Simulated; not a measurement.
# Te4Cd4SmPd2Ga2, a composed functional: a self-consistent calculation at fixed positions

Program: an electronic-structure code (development build), plane waves with its own PAW datasets. The cell is a stack of two films. It was generated, and needn't be a real material.

## Input

Lengths are in Å, energies in eV and positions fractional. Keys for the starting density, mixing and convergence are left out.

```yaml
crystal:
  lattice:
    - [4.321585, -0.009099, -0.019243]
    - [-0.009099, 4.294043, -0.003579]
    - [-0.082979, -0.015435, 18.882857]
  atoms:
    - { symbol: Te, position: [0.987616, 0.292592, 0.131622] }
    - { symbol: Te, position: [0.477078, 0.804873, 0.311113] }
    - { symbol: Te, position: [0.980989, 0.292127, 0.487179] }
    - { symbol: Te, position: [0.486528, 0.801587, 0.665985] }
    - { symbol: Cd, position: [0.492037, 0.299109, 0.042161] }
    - { symbol: Cd, position: [0.995453, 0.794286, 0.223886] }
    - { symbol: Cd, position: [0.498648, 0.305898, 0.400031] }
    - { symbol: Cd, position: [0.986089, 0.794724, 0.574273] }
    - { symbol: Sm, position: [0.029609, 0.010798, 0.74939] }
    - { symbol: Pd, position: [0.023283, 0.503985, 0.882625] }
    - { symbol: Pd, position: [0.521589, 0.985122, 0.883702] }
    - { symbol: Ga, position: [0.549936, 0.485728, 0.814172] }
    - { symbol: Ga, position: [0.033614, 0.013809, 0.952396] }
kpoints:
  mp_grid: { grid: [4, 4, 1], shift: [0.5, 0.0, 0.5] }
magnetization:
  spin_polarized: false
scf:
  occupations: { method: fermi_dirac }
  lower_state_search: standard
hamiltonian:
  pseudopotentials: { kind: paw }
  xc: { exchange: r2scan, correlation: pbesol }
basis:
  ecutwfc: 500
```

## Result

- Free energy: -90973.8342 eV per cell, -6997.9872 eV per atom (its zero depends on the PAW datasets)
- Energy extrapolated to zero smearing: -90973.7416 eV per cell
- Valence electrons: 222
- k-points at the start of the run: 8
- Spin: not polarised

Electrons near each atom are the smooth valence density's integral over a sphere (radii in Å: Te 1.40, Cd 1.40, Sm 1.40, Pd 1.40, Ga 1.40). The spheres may overlap, only waves up to 11 Å⁻¹ are summed, and the values aren't ionic charges.

| Atom | Electrons |
|---|---|
| Te 1 | 14.25 |
| Te 2 | 14.30 |
| Te 3 | 14.31 |
| Te 4 | 14.37 |
| Cd 5 | 18.67 |
| Cd 6 | 18.80 |
| Cd 7 | 18.83 |
| Cd 8 | 18.83 |
| Sm 9 | 13.81 |
| Pd 10 | 17.42 |
| Pd 11 | 17.42 |
| Ga 12 | 12.23 |
| Ga 13 | 12.08 |

Long-wave Fourier components of the smooth valence density, as its integral over the cell times exp(-iG·r), in electrons:

| h k l | d, Å | Re | Im |
|---|---|---|---|
| 0 0 1 | 18.882 | 13.5 | 13.9 |
| 0 0 2 | 9.441 | 1.40 | 21.9 |
| 0 0 3 | 6.294 | -14.0 | 15.3 |
| 0 0 4 | 4.721 | -17.3 | -0.77 |
| 1 0 0 | 4.321 | 11.4 | -0.68 |
| 0 1 0 | 4.294 | 11.4 | -0.95 |
| 1 0 -1 | 4.221 | -1.10 | -3.17 |
| 1 0 1 | 4.204 | -2.16 | -1.63 |
| 0 1 -1 | 4.189 | 12.5 | -28.8 |
| 0 1 1 | 4.186 | -12.6 | -11.1 |
| 1 0 -2 | 3.943 | 3.78 | 34.1 |
| 1 0 2 | 3.916 | 5.69 | -32.7 |
| 0 1 -2 | 3.911 | -25.0 | -37.6 |
| 0 1 2 | 3.906 | 5.92 | -52.1 |

This state isn't known to be the ground state.
